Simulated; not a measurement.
# S8Cu4Cd2Ge2, r2SCAN: a self-consistent calculation at fixed positions

Program: an electronic-structure code (development build), plane waves with its own PAW datasets. The cell is a crystal's, with a point defect. It was generated, and needn't be a real material. It carries a charge of -2 e.

## Input

Lengths are in Å, energies in eV and positions fractional. Keys for the starting density, mixing and convergence are left out.

```yaml
crystal:
  lattice:
    - [7.74453, -0.153054, 0.028487]
    - [-0.13043, 6.616516, 0.096215]
    - [0.023328, 0.092457, 6.255479]
  atoms:
    - { symbol: S, position: [0.217975, 0.383452, 0.400868] }
    - { symbol: S, position: [0.265367, 0.628297, 0.855418] }
    - { symbol: Cu, position: [0.791076, 0.34888, 0.371319] }
    - { symbol: S, position: [0.718104, 0.668124, 0.83449] }
    - { symbol: S, position: [0.047219, 0.162992, 0.82277] }
    - { symbol: S, position: [0.525404, 0.765562, 0.335055] }
    - { symbol: Cu, position: [0.235416, 0.339095, 0.030849] }
    - { symbol: Cu, position: [0.224669, 0.656536, 0.483337] }
    - { symbol: S, position: [0.745806, 0.331036, 0.996127] }
    - { symbol: Cu, position: [0.753333, 0.648564, 0.515703] }
    - { symbol: S, position: [0.000432, 0.8366, 0.387484] }
    - { symbol: S, position: [0.488247, 0.150243, 0.898331] }
    - { symbol: Cd, position: [0.003013, 0.83187, 0.012377] }
    - { symbol: Cd, position: [0.478317, 0.121287, 0.531596] }
    - { symbol: Ge, position: [0.02341, 0.134964, 0.506311] }
    - { symbol: Ge, position: [0.455864, 0.827134, 0.980458] }
kpoints:
  mp_grid: { grid: [3, 3, 3], shift: [0.5, 0.5, 0.0] }
magnetization:
  spin_polarized: false
scf:
  occupations: { method: fermi_dirac }
  lower_state_search: "off"
hamiltonian:
  pseudopotentials: { kind: paw }
  xc: r2scan
total_charge: -2
basis:
  ecutwfc: 500
```

## Result

- Free energy: -58894.5069 eV per cell, -3680.9067 eV per atom (its zero depends on the PAW datasets)
- Energy extrapolated to zero smearing: -58894.4243 eV per cell
- Valence electrons: 194
- k-points at the start of the run: 14
- Spin: not polarised

Electrons near each atom are the smooth valence density's integral over a sphere (radii in Å: S 1.32, Cu 1.40, Cd 1.40, Ge 1.40). The spheres may overlap, only waves up to 11 Å⁻¹ are summed, and the values aren't ionic charges.

| Atom | Electrons |
|---|---|
| S 1 | 5.90 |
| S 2 | 5.67 |
| Cu 3 | 18.58 |
| S 4 | 5.58 |
| S 5 | 5.75 |
| S 6 | 5.43 |
| Cu 7 | 18.81 |
| Cu 8 | 19.26 |
| S 9 | 5.30 |
| Cu 10 | 19.14 |
| S 11 | 5.72 |
| S 12 | 5.58 |
| Cd 13 | 18.84 |
| Cd 14 | 18.76 |
| Ge 15 | 13.73 |
| Ge 16 | 13.41 |

Long-wave Fourier components of the smooth valence density, as the integral over the cell of the density times exp(-iG·r), in electrons:

| h k l | d, Å | Re | Im |
|---|---|---|---|
| 1 0 0 | 7.740 | 9.27 | -9.53 |
| 0 1 0 | 6.611 | -7.65 | 5.48 |
| 0 0 1 | 6.253 | -23.6 | -6.81 |
| 1 -1 0 | 5.128 | -2.77 | -7.59 |
| 1 1 0 | 4.931 | -6.83 | -1.89 |
| 1 0 1 | 4.884 | 6.59 | -30.3 |
| 1 0 -1 | 4.845 | -3.77 | -12.9 |
| 0 1 1 | 4.611 | 4.15 | 16.7 |
| 0 1 -1 | 4.477 | 16.0 | -5.21 |
| 1 -1 -1 | 4.000 | 18.6 | 3.40 |
| 1 -1 1 | 3.932 | 20.6 | 19.5 |
| 1 1 1 | 3.925 | -6.63 | 4.15 |
| 2 0 0 | 3.870 | -11.3 | 1.80 |
| 1 1 -1 | 3.822 | -1.98 | 23.4 |

This state isn't known to be the ground state.
